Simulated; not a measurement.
# Cr2Ho2O8, PBE: a self-consistent calculation at fixed positions

Program: an electronic-structure code (development build), plane waves with its own PAW datasets. The cell is disordered. It was generated, and needn't be a real material.

## Input

Lengths are in Å, energies in eV and positions fractional. Keys for the starting density, mixing and convergence are left out.

```yaml
crystal:
  lattice:
    - [5.444061, -0.564711, 0.090399]
    - [-0.195583, 4.842662, 0.629113]
    - [0.693416, -0.667817, 5.693469]
  atoms:
    - { symbol: Cr, position: [0.969401, 0.268635, 0.955491] }
    - { symbol: Cr, position: [0.300621, 0.431121, 0.583228] }
    - { symbol: Ho, position: [0.668354, 0.724621, 0.867923] }
    - { symbol: Ho, position: [0.795713, 0.244387, 0.469917] }
    - { symbol: O, position: [0.358569, 0.03824, 0.214971] }
    - { symbol: O, position: [0.118403, 0.714969, 0.93248] }
    - { symbol: O, position: [0.08951, 0.629766, 0.22902] }
    - { symbol: O, position: [0.400268, 0.700004, 0.268099] }
    - { symbol: O, position: [0.821156, 0.787191, 0.263614] }
    - { symbol: O, position: [0.49595, 0.380113, 0.203595] }
    - { symbol: O, position: [0.415137, 0.876761, 0.52767] }
    - { symbol: O, position: [0.282024, 0.034803, 0.831624] }
kpoints:
  mp_grid: { grid: [4, 4, 3], shift: [0.0, 0.0, 0.5] }
magnetization:
  spin_polarized: false
scf:
  occupations: { method: fermi_dirac }
  lower_state_search: "off"
hamiltonian:
  pseudopotentials: { kind: paw }
  xc: pbe
basis:
  ecutwfc: 420
```

## Result

- Free energy: -33904.3457 eV per cell, -2825.3621 eV per atom (its zero depends on the PAW datasets)
- Energy extrapolated to zero smearing: -33903.5703 eV per cell
- Valence electrons: 118
- k-points at the start of the run: 26
- Spin: not polarised

Electrons near each atom are the smooth valence density's integral over a sphere (radii in Å: Cr 1.40, Ho 1.40, O 0.95). The spheres may overlap, only waves up to 11 Å⁻¹ are summed, and the values aren't ionic charges.

| Atom | Electrons |
|---|---|
| Cr 1 | 13.04 |
| Cr 2 | 13.08 |
| Ho 3 | 18.90 |
| Ho 4 | 18.95 |
| O 5 | 5.38 |
| O 6 | 5.45 |
| O 7 | 5.42 |
| O 8 | 5.49 |
| O 9 | 5.45 |
| O 10 | 5.47 |
| O 11 | 5.44 |
| O 12 | 5.40 |

Long-wave Fourier components of the smooth valence density, as its integral over the cell times exp(-iG·r), in electrons:

| h k l | d, Å | Re | Im |
|---|---|---|---|
| 0 0 1 | 5.709 | 0.30 | 0.58 |
| 1 0 0 | 5.359 | -3.69 | 6.18 |
| 0 1 0 | 4.837 | -8.97 | 0.03 |
| 1 0 1 | 4.237 | 7.88 | 1.10 |
| 1 -1 0 | 3.876 | -4.69 | 16.4 |
| 0 1 1 | 3.744 | 0.50 | 17.5 |
| 1 0 -1 | 3.643 | 10.3 | 0.88 |
| 0 1 -1 | 3.639 | 4.47 | 18.1 |
| 1 1 0 | 3.360 | 0.25 | -12.3 |
| 1 -1 1 | 3.342 | 5.63 | 6.09 |
| 1 -1 -1 | 3.086 | 22.8 | -18.1 |
| 1 1 1 | 3.052 | -5.48 | -23.3 |
| 0 0 2 | 2.854 | 8.10 | 16.8 |
| 1 1 -1 | 2.761 | -25.9 | -2.39 |

This state isn't known to be the ground state.
